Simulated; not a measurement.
# Co2CrGa, PBE: a self-consistent calculation at fixed positions

Program: an electronic-structure code (development build), plane waves with its own PAW datasets. The cell matches entry 1524165 of the Crystallography Open Database, at 0.980 times its volume per atom.

## Input

Lengths are in Å, energies in eV and positions fractional. Keys for the starting density, mixing and convergence are left out.

```yaml
crystal:
  lattice:
    - [0.0, 2.883014, 2.883014]
    - [2.883014, 0.0, 2.883014]
    - [2.883014, 2.883014, 0.0]
  atoms:
    - { symbol: Co, position: [0.25, 0.25, 0.25] }
    - { symbol: Co, position: [0.75, 0.75, 0.75] }
    - { symbol: Cr, position: [0.0, 0.0, 0.0] }
    - { symbol: Ga, position: [0.5, 0.5, 0.5] }
kpoints:
  mp_grid: { grid: [5, 5, 5], shift: [0.0, 0.0, 0.0] }
magnetization:
  spin_polarized: false
scf:
  occupations: { method: fermi_dirac }
  lower_state_search: "off"
hamiltonian:
  pseudopotentials: { kind: paw }
  xc: pbe
basis:
  ecutwfc: 420
```

## Result

- Free energy: -17413.0391 eV per cell, -4353.2598 eV per atom (its zero depends on the PAW datasets)
- Energy extrapolated to zero smearing: -17412.8808 eV per cell
- Valence electrons: 61
- k-points at the start of the run: 10
- Spin: not polarised

Electrons near each atom are the smooth valence density's integral over a sphere (radii in Å: Co 1.39, Cr 1.40, Ga 1.40). The spheres may overlap, only waves up to 11 Å⁻¹ are summed, and the values aren't ionic charges.

| Atom | Electrons |
|---|---|
| Co 1 | 16.86 |
| Co 2 | 16.86 |
| Cr 3 | 13.48 |
| Ga 4 | 12.44 |

Long-wave Fourier components of the smooth valence density, as its integral over the cell times exp(-iG·r), in electrons:

| h k l | d, Å | Re | Im |
|---|---|---|---|
| 0 0 1 | 3.329 | 0.41 | 0.00 |
| 0 1 0 | 3.329 | 0.41 | 0.00 |
| 1 0 0 | 3.329 | 0.41 | 0.00 |
| 1 1 1 | 3.329 | 0.41 | 0.00 |
| 0 1 1 | 2.883 | -6.72 | 0.00 |
| 1 0 1 | 2.883 | -6.72 | 0.00 |
| 1 1 0 | 2.883 | -6.72 | 0.00 |
| 1 2 1 | 2.039 | 33.1 | 0.00 |
| 2 1 1 | 2.039 | 33.1 | 0.00 |
| 0 1 -1 | 2.039 | 33.1 | 0.00 |
| 1 0 -1 | 2.039 | 33.1 | 0.00 |
| 1 1 2 | 2.039 | 33.1 | 0.00 |
| 1 -1 0 | 2.039 | 33.1 | 0.00 |
| 1 2 2 | 1.738 | -0.64 | 0.00 |

This state isn't known to be the ground state.
